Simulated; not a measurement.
# K4P4Na2In2, PBE: a self-consistent calculation at fixed positions

Program: an electronic-structure code (development build), plane waves with its own PAW datasets. The cell is strained, with displaced atoms. It was generated, and needn't be a real material.

## Input

Lengths are in Å, energies in eV and positions fractional. Keys for the starting density, mixing and convergence are left out.

```yaml
crystal:
  lattice:
    - [-0.016207, -0.079968, 6.414997]
    - [6.605893, 0.148183, -0.01626]
    - [3.477043, 7.735589, -3.3055]
  atoms:
    - { symbol: K, position: [0.778734, 0.398935, 0.609072] }
    - { symbol: K, position: [0.203397, 0.607029, 0.320685] }
    - { symbol: K, position: [0.654942, 0.045796, 0.346669] }
    - { symbol: K, position: [0.348432, 0.947837, 0.65777] }
    - { symbol: P, position: [0.575338, 0.667773, 0.176177] }
    - { symbol: P, position: [0.418263, 0.396083, 0.810949] }
    - { symbol: P, position: [0.908615, 0.766752, 0.812302] }
    - { symbol: P, position: [0.139088, 0.149368, 0.192729] }
    - { symbol: Na, position: [0.233046, 0.981179, 0.020756] }
    - { symbol: Na, position: [0.745257, 0.972669, 0.011365] }
    - { symbol: In, position: [0.774073, 0.515332, 0.996365] }
    - { symbol: In, position: [0.23003, 0.477584, 0.0014] }
kpoints:
  mp_grid: { grid: [3, 3, 3], shift: [0.5, 0.5, 0.5] }
magnetization:
  spin_polarized: false
scf:
  occupations: { method: gaussian, width: 0.0137 }
  lower_state_search: "off"
hamiltonian:
  pseudopotentials: { kind: paw }
  xc: pbe
basis:
  ecutwfc: 420
```

## Result

- Free energy: -23345.1093 eV per cell, -1945.4258 eV per atom (its zero depends on the PAW datasets)
- Energy extrapolated to zero smearing: -23345.1093 eV per cell
- Valence electrons: 100
- k-points at the start of the run: 14
- Spin: not polarised

Electrons near each atom are the smooth valence density's integral over a sphere (radii in Å: K 1.40, P 1.39, Na 1.40, In 1.40). The spheres may overlap, only waves up to 11 Å⁻¹ are summed, and the values aren't ionic charges.

| Atom | Electrons |
|---|---|
| K 1 | 7.83 |
| K 2 | 7.88 |
| K 3 | 7.86 |
| K 4 | 7.84 |
| P 5 | 4.41 |
| P 6 | 4.38 |
| P 7 | 4.73 |
| P 8 | 4.53 |
| Na 9 | 8.54 |
| Na 10 | 8.45 |
| In 11 | 11.65 |
| In 12 | 11.71 |

Long-wave Fourier components of the smooth valence density, as its integral over the cell times exp(-iG·r), in electrons:

| h k l | d, Å | Re | Im |
|---|---|---|---|
| 0 0 1 | 7.614 | 28.7 | -3.51 |
| 0 1 1 | 6.156 | -5.87 | 0.80 |
| 1 0 -1 | 5.962 | 8.83 | -2.23 |
| 0 1 0 | 5.961 | -5.94 | 4.24 |
| 1 0 0 | 5.860 | -2.61 | -0.80 |
| 1 -1 -1 | 4.610 | -0.49 | 0.49 |
| 1 1 0 | 4.590 | -4.32 | -0.46 |
| 0 1 2 | 4.112 | -8.59 | -5.53 |
| 1 -1 -2 | 4.030 | 10.0 | -1.90 |
| 1 0 -2 | 4.028 | 5.99 | 5.15 |
| 1 1 1 | 3.955 | 2.10 | 1.46 |
| 0 1 -1 | 3.941 | -6.83 | 6.05 |
| 1 0 1 | 3.934 | 2.35 | -3.00 |
| 1 1 -1 | 3.908 | -13.7 | 1.48 |

This state isn't known to be the ground state.
